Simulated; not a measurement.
# O7Al4Ca2, LDA: a self-consistent calculation at fixed positions

Program: an electronic-structure code (development build), plane waves with its own PAW datasets. The cell is a crystal's, with a point defect. It was generated, and needn't be a real material.

## Input

Lengths are in Å, energies in eV and positions fractional. Keys for the starting density, mixing and convergence are left out.

```yaml
crystal:
  lattice:
    - [5.416495, -0.062857, 0.079841]
    - [-0.042569, 3.748723, 0.019747]
    - [-1.255533, 0.052029, 6.885267]
  atoms:
    - { symbol: O, position: [0.640907, 0.244496, 0.076646] }
    - { symbol: O, position: [0.364167, 0.749717, 0.924957] }
    - { symbol: O, position: [0.867311, 0.747777, 0.931061] }
    - { symbol: Al, position: [0.335961, 0.253535, 0.888852] }
    - { symbol: Al, position: [0.657541, 0.748581, 0.11077] }
    - { symbol: Ca, position: [0.728334, 0.244959, 0.430524] }
    - { symbol: Ca, position: [0.266546, 0.756239, 0.573644] }
    - { symbol: O, position: [0.549959, 0.253414, 0.695731] }
    - { symbol: O, position: [0.451386, 0.741511, 0.305083] }
    - { symbol: O, position: [0.058936, 0.246135, 0.694683] }
    - { symbol: O, position: [0.930234, 0.754866, 0.306073] }
    - { symbol: Al, position: [0.846936, 0.252389, 0.870909] }
    - { symbol: Al, position: [0.155804, 0.747355, 0.124847] }
kpoints:
  mp_grid: { grid: [4, 5, 3], shift: [0.5, 0.5, 0.5] }
magnetization:
  spin_polarized: false
scf:
  occupations: { method: fermi_dirac, width: 0.0537 }
  lower_state_search: "off"
hamiltonian:
  pseudopotentials: { kind: paw }
  xc: lda
total_charge: 1
basis:
  ecutwfc: 420
```

## Result

- Free energy: -9513.1057 eV per cell, -731.7774 eV per atom (its zero depends on the PAW datasets)
- Energy extrapolated to zero smearing: -9513.0901 eV per cell
- Valence electrons: 73
- k-points at the start of the run: 30
- Spin: not polarised

Electrons near each atom are the smooth valence density's integral over a sphere (radii in Å: O 0.95, Al 1.40, Ca 1.40). The spheres may overlap, only waves up to 11 Å⁻¹ are summed, and the values aren't ionic charges.

| Atom | Electrons |
|---|---|
| O 1 | 5.86 |
| O 2 | 5.86 |
| O 3 | 5.86 |
| Al 4 | 3.76 |
| Al 5 | 4.46 |
| Ca 6 | 8.65 |
| Ca 7 | 8.63 |
| O 8 | 5.76 |
| O 9 | 5.74 |
| O 10 | 5.77 |
| O 11 | 5.75 |
| Al 12 | 3.73 |
| Al 13 | 3.27 |

Long-wave Fourier components of the smooth valence density, as its integral over the cell times exp(-iG·r), in electrons:

| h k l | d, Å | Re | Im |
|---|---|---|---|
| 0 0 1 | 6.903 | -1.84 | 2.64 |
| 1 0 0 | 5.342 | -5.64 | 4.58 |
| 1 0 -1 | 4.608 | -10.6 | 1.69 |
| 1 0 1 | 3.924 | 7.50 | 5.00 |
| 0 1 0 | 3.748 | 0.40 | 5.01 |
| 0 0 2 | 3.451 | 1.61 | 3.49 |
| 0 1 1 | 3.309 | 7.93 | 4.41 |
| 0 1 -1 | 3.279 | -8.46 | 4.34 |
| 1 0 -2 | 3.145 | 4.37 | -0.04 |
| 1 -1 0 | 3.098 | -13.9 | -2.93 |
| 1 1 0 | 3.039 | 14.5 | 3.12 |
| 1 -1 -1 | 2.944 | 7.76 | -3.27 |
| 1 1 -1 | 2.872 | -8.95 | 3.63 |
| 1 -1 1 | 2.722 | 4.82 | -1.40 |

This state isn't known to be the ground state.
